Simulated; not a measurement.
# Pt8Na4, BLYP: a self-consistent calculation at fixed positions

Program: an electronic-structure code (development build), plane waves with its own PAW datasets. The cell is disordered. It was generated, and needn't be a real material.

## Input

Lengths are in Å, energies in eV and positions fractional. Keys for the starting density, mixing and convergence are left out.

```yaml
crystal:
  lattice:
    - [5.437211, 0.103335, 0.443432]
    - [0.169862, 7.217842, 0.342771]
    - [0.044004, 0.144465, 5.970805]
  atoms:
    - { symbol: Pt, position: [0.991472, 0.687298, 0.039648] }
    - { symbol: Pt, position: [0.373079, 0.589468, 0.776401] }
    - { symbol: Pt, position: [0.552361, 0.756252, 0.221637] }
    - { symbol: Pt, position: [0.311657, 0.931202, 0.911103] }
    - { symbol: Pt, position: [0.78638, 0.424718, 0.868397] }
    - { symbol: Pt, position: [0.067368, 0.245052, 0.584529] }
    - { symbol: Pt, position: [0.794671, 0.689641, 0.574298] }
    - { symbol: Pt, position: [0.204289, 0.553622, 0.389379] }
    - { symbol: Na, position: [0.108793, 0.934908, 0.3473] }
    - { symbol: Na, position: [0.57439, 0.033047, 0.516624] }
    - { symbol: Na, position: [0.74689, 0.070459, 0.029822] }
    - { symbol: Na, position: [0.695738, 0.397656, 0.328571] }
kpoints:
  mp_grid: { grid: [4, 3, 3], shift: [0.0, 0.0, 0.0] }
magnetization:
  spin_polarized: false
scf:
  occupations: { method: gaussian, width: 0.0468 }
  lower_state_search: "off"
hamiltonian:
  pseudopotentials: { kind: paw }
  xc: blyp
basis:
  ecutwfc: 420
```

## Result

- Free energy: -106348.1339 eV per cell, -8862.3445 eV per atom (its zero depends on the PAW datasets)
- Energy extrapolated to zero smearing: -106348.1255 eV per cell
- Valence electrons: 180
- k-points at the start of the run: 19
- Spin: not polarised

Electrons near each atom are the smooth valence density's integral over a sphere (radii in Å: Pt 1.40, Na 1.40). The spheres may overlap, only waves up to 11 Å⁻¹ are summed, and the values aren't ionic charges.

| Atom | Electrons |
|---|---|
| Pt 1 | 17.13 |
| Pt 2 | 16.98 |
| Pt 3 | 17.16 |
| Pt 4 | 16.99 |
| Pt 5 | 17.10 |
| Pt 6 | 16.94 |
| Pt 7 | 17.12 |
| Pt 8 | 17.14 |
| Na 9 | 8.63 |
| Na 10 | 8.49 |
| Na 11 | 8.50 |
| Na 12 | 8.56 |

Long-wave Fourier components of the smooth valence density, as its integral over the cell times exp(-iG·r), in electrons:

| h k l | d, Å | Re | Im |
|---|---|---|---|
| 0 1 0 | 7.204 | -23.5 | 36.9 |
| 0 0 1 | 5.935 | -3.66 | 6.59 |
| 1 0 0 | 5.430 | 6.61 | 3.27 |
| 0 1 1 | 4.742 | 22.3 | 4.98 |
| 0 1 -1 | 4.435 | -5.67 | 20.4 |
| 1 1 0 | 4.422 | -1.44 | -20.1 |
| 1 -1 0 | 4.255 | -17.1 | 3.77 |
| 1 0 1 | 4.190 | -2.85 | 6.45 |
| 1 0 -1 | 3.845 | -8.40 | 2.84 |
| 1 1 1 | 3.753 | 29.8 | -3.00 |
| 0 2 0 | 3.602 | 5.52 | -12.7 |
| 1 -1 1 | 3.504 | -18.6 | -19.8 |
| 1 -1 -1 | 3.414 | -22.8 | -19.8 |
| 1 1 -1 | 3.370 | 0.99 | -2.52 |

This state isn't known to be the ground state.
